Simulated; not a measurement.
# HfBr, r2SCAN: a self-consistent calculation at fixed positions

Program: an electronic-structure code (development build), plane waves with its own PAW datasets. The cell is a known structure type with other elements put in, then strained and with its atoms displaced. It was generated, and needn't be a real material.

## Input

Lengths are in Å, energies in eV and positions fractional. Keys for the starting density, mixing and convergence are left out.

```yaml
crystal:
  lattice:
    - [-0.058878, 2.928467, 2.759794]
    - [2.955495, -0.089081, 2.789997]
    - [2.860046, 2.86322, 0.006369]
  atoms:
    - { symbol: Hf, position: [0.989248, 0.990182, 0.01704] }
    - { symbol: Br, position: [0.466799, 0.487257, 0.531539] }
kpoints:
  mp_grid: { grid: [5, 5, 6], shift: [0.0, 0.0, 0.5] }
magnetization:
  spin_polarized: false
scf:
  occupations: { method: methfessel_paxton, width: 0.0508 }
  lower_state_search: "off"
hamiltonian:
  pseudopotentials: { kind: paw }
  xc: r2scan
basis:
  ecutwfc: 500
```

## Result

- Free energy: -18524.5481 eV per cell, -9262.2740 eV per atom (its zero depends on the PAW datasets)
- Energy extrapolated to zero smearing: -18524.5479 eV per cell
- Valence electrons: 33
- k-points at the start of the run: 75
- Spin: not polarised

Electrons near each atom are the smooth valence density's integral over a sphere (radii in Å: Hf 1.40, Br 1.40). The spheres may overlap, only waves up to 11 Å⁻¹ are summed, and the values aren't ionic charges.

| Atom | Electrons |
|---|---|
| Hf 1 | 23.82 |
| Br 2 | 6.25 |

Long-wave Fourier components of the smooth valence density, as its integral over the cell times exp(-iG·r), in electrons:

| h k l | d, Å | Re | Im |
|---|---|---|---|
| 0 1 0 | 3.405 | 15.3 | 0.88 |
| 1 0 0 | 3.356 | 15.2 | 0.53 |
| 1 1 1 | 3.273 | 15.1 | 0.10 |
| 0 0 1 | 3.264 | 15.0 | -1.29 |
| 1 0 1 | 2.937 | 19.7 | -0.65 |
| 0 1 1 | 2.934 | 19.6 | -1.08 |
| 1 1 0 | 2.772 | 18.5 | 2.77 |
| 1 -1 0 | 2.132 | 14.2 | 0.22 |
| 1 2 1 | 2.027 | 13.2 | 1.18 |
| 0 1 -1 | 2.024 | 13.0 | 2.31 |
| 1 1 2 | 2.023 | 13.2 | -1.14 |
| 2 1 1 | 2.008 | 13.0 | 1.34 |
| 1 0 -1 | 2.002 | 12.7 | 2.43 |
| 0 2 1 | 1.793 | 10.2 | 0.17 |

This state isn't known to be the ground state.
